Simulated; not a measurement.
# Ce2Pd6B2, PBE: a self-consistent calculation at fixed positions

Program: an electronic-structure code (development build), plane waves with its own PAW datasets. The cell is strained, with displaced atoms. It was generated, and needn't be a real material.

## Input

Lengths are in Å, energies in eV and positions fractional. Keys for the starting density, mixing and convergence are left out.

```yaml
crystal:
  lattice:
    - [8.215705, -0.023113, -0.04167]
    - [-0.011557, 4.097795, -0.002548]
    - [-0.020835, -0.002548, 4.113843]
  atoms:
    - { symbol: Ce, position: [0.013287, 0.996891, 0.992921] }
    - { symbol: Ce, position: [0.498804, 0.006122, 0.992181] }
    - { symbol: Pd, position: [0.997572, 0.484171, 0.506364] }
    - { symbol: Pd, position: [0.496654, 0.530227, 0.445782] }
    - { symbol: Pd, position: [0.246044, 0.995429, 0.475824] }
    - { symbol: Pd, position: [0.769303, 0.989107, 0.468764] }
    - { symbol: Pd, position: [0.255076, 0.503216, 0.005258] }
    - { symbol: Pd, position: [0.758211, 0.53704, 0.005199] }
    - { symbol: B, position: [0.232214, 0.494149, 0.492785] }
    - { symbol: B, position: [0.732141, 0.4829, 0.51167] }
kpoints:
  mp_grid: { grid: [3, 5, 5], shift: [0.0, 0.5, 0.0] }
magnetization:
  spin_polarized: false
scf:
  occupations: { method: fermi_dirac }
  lower_state_search: "off"
hamiltonian:
  pseudopotentials: { kind: paw }
  xc: pbe
basis:
  ecutwfc: 420
```

## Result

- Free energy: -55301.9321 eV per cell, -5530.1932 eV per atom (its zero depends on the PAW datasets)
- Energy extrapolated to zero smearing: -55301.7158 eV per cell
- Valence electrons: 138
- k-points at the start of the run: 38
- Spin: not polarised

Electrons near each atom are the smooth valence density's integral over a sphere (radii in Å: Ce 1.40, Pd 1.40, B 1.15). The spheres may overlap, only waves up to 11 Å⁻¹ are summed, and the values aren't ionic charges.

| Atom | Electrons |
|---|---|
| Ce 1 | 9.63 |
| Ce 2 | 9.57 |
| Pd 3 | 17.87 |
| Pd 4 | 17.84 |
| Pd 5 | 17.86 |
| Pd 6 | 17.79 |
| Pd 7 | 17.86 |
| Pd 8 | 17.79 |
| B 9 | 3.63 |
| B 10 | 3.52 |

Long-wave Fourier components of the smooth valence density, as its integral over the cell times exp(-iG·r), in electrons:

| h k l | d, Å | Re | Im |
|---|---|---|---|
| 1 0 0 | 8.215 | 2.76 | -1.16 |
| 0 0 1 | 4.114 | -17.0 | -9.28 |
| 2 0 0 | 4.108 | -17.7 | 4.09 |
| 0 1 0 | 4.098 | -17.6 | 5.75 |
| 1 0 -1 | 3.693 | -2.69 | -4.90 |
| 1 -1 0 | 3.675 | 4.66 | 2.98 |
| 1 0 1 | 3.663 | -2.16 | 4.26 |
| 1 1 0 | 3.659 | -1.58 | -3.43 |
| 2 0 -1 | 2.921 | -12.2 | -2.65 |
| 2 -1 0 | 2.909 | -10.8 | 2.25 |
| 0 1 -1 | 2.905 | -12.7 | 0.60 |
| 0 1 1 | 2.901 | -10.6 | 1.43 |
| 2 1 0 | 2.893 | -11.9 | -3.28 |
| 2 0 1 | 2.892 | -10.8 | 0.59 |

This state isn't known to be the ground state.
